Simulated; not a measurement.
# HSnIrCa, a composed functional: a self-consistent calculation at fixed positions

Program: an electronic-structure code (development build), plane waves with its own PAW datasets. The cell is a known structure type with other elements put in, then strained and with its atoms displaced. It was generated, and needn't be a real material.

## Input

Lengths are in Å, energies in eV and positions fractional. Keys for the starting density, mixing and convergence are left out.

```yaml
crystal:
  lattice:
    - [2.277815, 3.786546, 0.069962]
    - [-2.208054, 3.746269, 0.049967]
    - [0.022652, 0.078442, 4.837184]
  atoms:
    - { symbol: H, position: [0.642979, 0.673409, 0.965583] }
    - { symbol: Sn, position: [0.283196, 0.388137, 0.407848] }
    - { symbol: Ir, position: [0.704594, 0.660423, 0.614327] }
    - { symbol: Ca, position: [0.022348, 0.990267, 0.963872] }
kpoints:
  mp_grid: { grid: [3, 3, 3], shift: [0, 0, 0] }
magnetization:
  spin_polarized: false
scf:
  occupations: { method: fermi_dirac, width: 0.0144 }
hamiltonian:
  pseudopotentials: { kind: paw }
  xc:
    exchange: pbe
    correlation: pbe
    exx: { coeff: 0.167, omega: 0.21 }
basis:
  ecutwfc: 420
```

## Result

The hybrid ran on the mesh above. Its free energy and density were then corrected to a 5×5×4 mesh, by adding the change that a PBE run showed between the two meshes.

- Free energy: -19797.4892 eV per cell, -4949.3723 eV per atom (its zero depends on the PAW datasets)
- Valence electrons: 42
- k-points at the start of the run: 14
- Spin: not polarised

Electrons near each atom are the smooth valence density's integral over a sphere (radii in Å: H 0.66, Sn 1.40, Ir 1.40, Ca 1.40). The spheres may overlap, only waves up to 11 Å⁻¹ are summed, and the values aren't ionic charges.

| Atom | Electrons |
|---|---|
| H 1 | 0.67 |
| Sn 2 | 12.35 |
| Ir 3 | 16.05 |
| Ca 4 | 8.40 |

Long-wave Fourier components of the smooth valence density, as its integral over the cell times exp(-iG·r), in electrons:

| h k l | d, Å | Re | Im |
|---|---|---|---|
| 0 0 1 | 4.835 | -11.4 | 5.01 |
| 1 0 0 | 3.884 | 0.71 | 1.90 |
| 0 1 0 | 3.823 | -7.66 | 5.09 |
| 1 1 0 | 3.764 | -6.30 | -1.76 |
| 1 0 1 | 3.064 | -2.27 | -0.56 |
| 1 1 1 | 3.018 | 22.5 | -2.47 |
| 0 1 1 | 3.012 | 5.66 | 0.06 |
| 1 0 -1 | 2.993 | 19.0 | -1.06 |
| 0 1 -1 | 2.986 | 22.8 | -2.05 |
| 1 1 -1 | 2.925 | 4.11 | -0.40 |
| 0 0 2 | 2.418 | 8.18 | 0.67 |
| 1 -1 0 | 2.243 | 15.9 | 1.07 |
| 2 1 0 | 2.207 | 16.2 | -1.93 |
| 1 2 0 | 2.174 | 16.3 | -3.21 |

This state isn't known to be the ground state.
